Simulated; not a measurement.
# O8Al4Ca2, PBE: a self-consistent calculation at fixed positions

Program: an electronic-structure code (development build), plane waves with its own PAW datasets. The cell is strained, with displaced atoms. It was generated, and needn't be a real material.

## Input

Lengths are in Å, energies in eV and positions fractional. Keys for the starting density, mixing and convergence are left out.

```yaml
crystal:
  lattice:
    - [5.705027, 0.006735, 0.017889]
    - [0.004561, 3.879128, 0.009905]
    - [-1.404846, 0.016526, 7.213131]
  atoms:
    - { symbol: O, position: [0.645201, 0.300704, 0.060539] }
    - { symbol: O, position: [0.35315, 0.754255, 0.91941] }
    - { symbol: O, position: [0.150862, 0.272103, 0.088917] }
    - { symbol: O, position: [0.859112, 0.836961, 0.918312] }
    - { symbol: Al, position: [0.352775, 0.242971, 0.878896] }
    - { symbol: Al, position: [0.65418, 0.730109, 0.098402] }
    - { symbol: Ca, position: [0.758238, 0.263128, 0.41206] }
    - { symbol: Ca, position: [0.282535, 0.719278, 0.590526] }
    - { symbol: O, position: [0.570485, 0.250376, 0.673876] }
    - { symbol: O, position: [0.43713, 0.761632, 0.301157] }
    - { symbol: O, position: [0.060488, 0.2207, 0.630543] }
    - { symbol: O, position: [0.937832, 0.691464, 0.297136] }
    - { symbol: Al, position: [0.802193, 0.282129, 0.867095] }
    - { symbol: Al, position: [0.149175, 0.783996, 0.116061] }
kpoints:
  mp_grid: { grid: [3, 5, 3], shift: [0.5, 0.5, 0.0] }
magnetization:
  spin_polarized: false
scf:
  occupations: { method: fermi_dirac }
  lower_state_search: "off"
hamiltonian:
  pseudopotentials: { kind: paw }
  xc: pbe
basis:
  ecutwfc: 420
```

## Result

- Free energy: -10341.3818 eV per cell, -738.6701 eV per atom (its zero depends on the PAW datasets)
- Energy extrapolated to zero smearing: -10341.3818 eV per cell
- Valence electrons: 80
- k-points at the start of the run: 23
- Spin: not polarised

Electrons near each atom are the smooth valence density's integral over a sphere (radii in Å: O 0.95, Al 1.40, Ca 1.40). The spheres may overlap, only waves up to 11 Å⁻¹ are summed, and the values aren't ionic charges.

| Atom | Electrons |
|---|---|
| O 1 | 5.95 |
| O 2 | 5.85 |
| O 3 | 5.74 |
| O 4 | 5.84 |
| Al 5 | 2.96 |
| Al 6 | 3.75 |
| Ca 7 | 8.69 |
| Ca 8 | 8.58 |
| O 9 | 5.76 |
| O 10 | 5.68 |
| O 11 | 5.65 |
| O 12 | 5.73 |
| Al 13 | 3.75 |
| Al 14 | 3.28 |

Long-wave Fourier components of the smooth valence density, as its integral over the cell times exp(-iG·r), in electrons:

| h k l | d, Å | Re | Im |
|---|---|---|---|
| 0 0 1 | 7.217 | 1.68 | -0.85 |
| 1 0 0 | 5.603 | -1.43 | 0.45 |
| 1 0 -1 | 4.894 | -7.08 | 2.94 |
| 1 0 1 | 4.071 | 5.15 | -1.76 |
| 0 1 0 | 3.879 | -1.98 | -0.85 |
| 0 0 2 | 3.609 | 5.39 | -2.78 |
| 0 1 1 | 3.424 | 5.08 | 6.23 |
| 0 1 -1 | 3.410 | -2.00 | -1.40 |
| 1 0 -2 | 3.333 | 12.7 | 0.42 |
| 1 1 0 | 3.194 | 13.7 | -1.50 |
| 1 -1 0 | 3.184 | -11.2 | 2.30 |
| 1 -1 -1 | 3.041 | 12.1 | -3.35 |
| 1 1 -1 | 3.039 | -3.92 | -1.35 |
| 1 1 1 | 2.816 | -9.53 | 7.13 |

This state isn't known to be the ground state.
